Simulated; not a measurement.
# Tl3Y3Mg3, PBE: a self-consistent calculation at fixed positions

Program: an electronic-structure code (development build), plane waves with its own PAW datasets. The cell is strained, with displaced atoms. It was generated, and needn't be a real material.

## Input

Lengths are in Å, energies in eV and positions fractional. Keys for the starting density, mixing and convergence are left out.

```yaml
crystal:
  lattice:
    - [3.850933, 6.380748, -0.026045]
    - [-3.838219, 6.373407, -0.099975]
    - [0.045299, -0.04458, 4.492675]
  atoms:
    - { symbol: Tl, position: [0.303812, 0.360484, 0.531751] }
    - { symbol: Tl, position: [0.657809, 0.626725, 0.469039] }
    - { symbol: "Y", position: [0.544952, 0.415526, 0.966256] }
    - { symbol: "Y", position: [0.449045, 0.96579, 0.96798] }
    - { symbol: "Y", position: [0.979566, 0.560994, 0.989522] }
    - { symbol: Tl, position: [0.9782, 0.002751, 0.929872] }
    - { symbol: Mg, position: [0.306253, 0.707743, 0.445722] }
    - { symbol: Mg, position: [0.784143, 0.977633, 0.442547] }
    - { symbol: Mg, position: [0.027879, 0.238555, 0.485386] }
kpoints:
  mp_grid: { grid: [3, 3, 4], shift: [0.5, 0.5, 0.0] }
magnetization:
  spin_polarized: false
scf:
  occupations: { method: fermi_dirac }
  lower_state_search: "off"
hamiltonian:
  pseudopotentials: { kind: paw }
  xc: pbe
basis:
  ecutwfc: 420
```

## Result

- Free energy: -51650.8517 eV per cell, -5738.9835 eV per atom (its zero depends on the PAW datasets)
- Energy extrapolated to zero smearing: -51650.8031 eV per cell
- Valence electrons: 102
- k-points at the start of the run: 19
- Spin: not polarised

Electrons near each atom are the smooth valence density's integral over a sphere (radii in Å: Tl 1.40, Y 1.40, Mg 1.40). The spheres may overlap, only waves up to 11 Å⁻¹ are summed, and the values aren't ionic charges.

| Atom | Electrons |
|---|---|
| Tl 1 | 11.64 |
| Tl 2 | 11.64 |
| Y 3 | 8.94 |
| Y 4 | 8.79 |
| Y 5 | 8.86 |
| Tl 6 | 11.47 |
| Mg 7 | 9.24 |
| Mg 8 | 8.99 |
| Mg 9 | 9.06 |

Long-wave Fourier components of the smooth valence density, as the integral over the cell of the density times exp(-iG·r), in electrons:

| h k l | d, Å | Re | Im |
|---|---|---|---|
| 1 0 0 | 6.591 | 0.57 | -0.06 |
| 0 1 0 | 6.577 | -4.06 | 0.91 |
| 1 1 0 | 6.376 | 3.94 | -0.87 |
| 0 0 1 | 4.491 | -11.8 | 1.28 |
| 1 -1 0 | 3.844 | 15.8 | 13.5 |
| 0 1 -1 | 3.757 | 2.79 | -0.77 |
| 2 1 0 | 3.724 | 2.95 | 0.53 |
| 1 0 1 | 3.723 | 5.19 | 5.04 |
| 1 2 0 | 3.716 | 10.3 | 6.88 |
| 1 1 -1 | 3.707 | 2.58 | 2.75 |
| 1 0 -1 | 3.700 | 0.01 | 2.20 |
| 0 1 1 | 3.663 | 12.5 | 1.78 |
| 1 1 1 | 3.638 | -0.41 | 3.05 |
| 2 0 0 | 3.295 | 8.01 | 6.98 |

This state isn't known to be the ground state.
